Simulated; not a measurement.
# Bi2Re, PBE with spin-orbit coupling: a self-consistent calculation at fixed positions

Program: an electronic-structure code (development build), plane waves with its own PAW datasets. The cell is a known structure type with other elements put in, at an estimated volume. It was generated, and needn't be a real material.

## Input

Lengths are in Å, energies in eV and positions fractional. Keys for the starting density, mixing and convergence are left out.

```yaml
crystal:
  lattice:
    - [0.0, 3.845359, 0.0]
    - [3.82579, 0.0, 0.0]
    - [1.912895, 1.92268, -4.694787]
  atoms:
    - { symbol: Bi, position: [0.339, 0.339, 0.322] }
    - { symbol: Bi, position: [0.661, 0.661, 0.678] }
    - { symbol: Re, position: [0.0, 0.0, 0.0], spin: 2, spin_axis: [0.35281, 0.35461, -0.86589] }
kpoints:
  mp_grid: { grid: [5, 5, 4], shift: [0.5, 0.5, 0.5] }
magnetization:
  noncollinear: true
  spin_orbit: true
scf:
  occupations: { method: fermi_dirac, width: 0.0135 }
hamiltonian:
  pseudopotentials: { kind: paw_fr }
  xc: pbe
basis:
  ecutwfc: 420
```

## Result

- Free energy: -35768.1812 eV per cell, -11922.7271 eV per atom (its zero depends on the PAW datasets)
- Energy extrapolated to zero smearing: -35768.1807 eV per cell
- Valence electrons: 45
- k-points at the start of the run: 50
- Spin: spinor wavefunctions
- Total spin moment of the cell: about (0.7, -0.6, 0.0) μB

Electrons near each atom are the smooth valence density's integral over a sphere (radii in Å: Bi 1.40, Re 1.40). The spheres may overlap, only waves up to 11 Å⁻¹ are summed, and the values aren't ionic charges. The spin moments are the program's own, under a smooth weight round each atom that overlaps its neighbours', so an atom can show some of a neighbour's spin and they needn't add up to the total.

| Atom | Electrons | Spin moment (x, y, z), μB |
|---|---|---|
| Bi 1 | 12.96 | 0.00, 0.00, 0.00 |
| Bi 2 | 12.96 | 0.00, 0.00, 0.00 |
| Re 3 | 13.32 | 0.48, -0.41, -0.02 |

Long-wave Fourier components of the smooth valence density, as its integral over the cell times exp(-iG·r), in electrons:

| h k l | d, Å | Re | Im |
|---|---|---|---|
| 0 0 1 | 4.695 | 1.78 | 0.00 |
| 1 0 1 | 3.558 | -0.19 | 0.00 |
| 1 0 0 | 3.558 | -0.19 | 0.00 |
| 0 1 0 | 3.543 | -0.19 | 0.00 |
| 0 1 1 | 3.543 | -0.19 | 0.00 |
| 1 1 1 | 2.712 | 21.4 | 0.00 |
| 1 -1 0 | 2.712 | 21.4 | 0.00 |
| 1 0 2 | 2.427 | 18.3 | 0.00 |
| 1 0 -1 | 2.427 | 18.3 | 0.00 |
| 0 1 2 | 2.422 | 18.2 | 0.00 |
| 0 1 -1 | 2.422 | 18.2 | 0.00 |
| 1 1 2 | 2.348 | 0.87 | 0.00 |
| 1 -1 1 | 2.348 | 0.86 | 0.00 |
| 1 1 0 | 2.348 | 0.87 | 0.00 |

This state isn't known to be the ground state.
